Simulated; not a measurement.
# Pt4Zr4B4, PBE: a self-consistent calculation at fixed positions

Program: an electronic-structure code (development build), plane waves with its own PAW datasets. The cell is a known structure type with other elements put in, at an estimated volume. It was generated, and needn't be a real material.

## Input

Lengths are in Å, energies in eV and positions fractional. Keys for the starting density, mixing and convergence are left out.

```yaml
crystal:
  lattice:
    - [6.132192, 0.0, 0.0]
    - [0.0, 3.626796, 0.0]
    - [0.0, 0.0, 7.008286]
  atoms:
    - { symbol: Pt, position: [0.14563, 0.25, 0.0638] }
    - { symbol: Pt, position: [0.35437, 0.75, 0.5638] }
    - { symbol: Pt, position: [0.64563, 0.25, 0.4362] }
    - { symbol: Pt, position: [0.85437, 0.75, 0.9362] }
    - { symbol: Zr, position: [0.02422, 0.25, 0.67823] }
    - { symbol: Zr, position: [0.47578, 0.75, 0.17823] }
    - { symbol: Zr, position: [0.52422, 0.25, 0.82177] }
    - { symbol: Zr, position: [0.97578, 0.75, 0.32177] }
    - { symbol: B, position: [0.26297, 0.25, 0.37804] }
    - { symbol: B, position: [0.23703, 0.75, 0.87804] }
    - { symbol: B, position: [0.76297, 0.25, 0.12196] }
    - { symbol: B, position: [0.73703, 0.75, 0.62196] }
kpoints:
  mp_grid: { grid: [3, 5, 3], shift: [0.0, 0.0, 0.0] }
magnetization:
  spin_polarized: false
scf:
  occupations: { method: fermi_dirac, width: 0.0813 }
  lower_state_search: "off"
hamiltonian:
  pseudopotentials: { kind: paw }
  xc: pbe
basis:
  ecutwfc: 420
```

## Result

- Free energy: -67459.5599 eV per cell, -5621.6300 eV per atom (its zero depends on the PAW datasets)
- Energy extrapolated to zero smearing: -67459.4875 eV per cell
- Valence electrons: 132
- k-points at the start of the run: 12
- Spin: not polarised

Electrons near each atom are the smooth valence density's integral over a sphere (radii in Å: Pt 1.40, Zr 1.40, B 1.15). The spheres may overlap, only waves up to 11 Å⁻¹ are summed, and the values aren't ionic charges.

| Atom | Electrons |
|---|---|
| Pt 1 | 17.46 |
| Pt 2 | 17.46 |
| Pt 3 | 17.46 |
| Pt 4 | 17.46 |
| Zr 5 | 10.33 |
| Zr 6 | 10.33 |
| Zr 7 | 10.33 |
| Zr 8 | 10.33 |
| B 9 | 2.92 |
| B 10 | 2.92 |
| B 11 | 2.92 |
| B 12 | 2.92 |

Long-wave Fourier components of the smooth valence density, as its integral over the cell times exp(-iG·r), in electrons:

| h k l | d, Å | Re | Im |
|---|---|---|---|
| 1 0 1 | 4.615 | 17.7 | 0.00 |
| 1 0 -1 | 4.615 | 17.7 | 0.00 |
| 0 0 2 | 3.504 | 17.0 | 0.00 |
| 0 1 1 | 3.221 | 0.87 | 0.00 |
| 0 1 -1 | 3.221 | -0.87 | 0.00 |
| 2 0 0 | 3.066 | 6.23 | 0.00 |
| 1 0 2 | 3.042 | -22.2 | 0.00 |
| 1 0 -2 | 3.042 | 22.2 | 0.00 |
| 1 1 1 | 2.852 | -25.0 | 0.00 |
| 1 1 -1 | 2.852 | -25.0 | 0.00 |
| 1 -1 1 | 2.852 | 25.0 | 0.00 |
| 1 -1 -1 | 2.852 | 25.0 | 0.00 |
| 2 0 1 | 2.809 | -8.90 | 0.00 |
| 2 0 -1 | 2.809 | 8.90 | 0.00 |

This state isn't known to be the ground state.
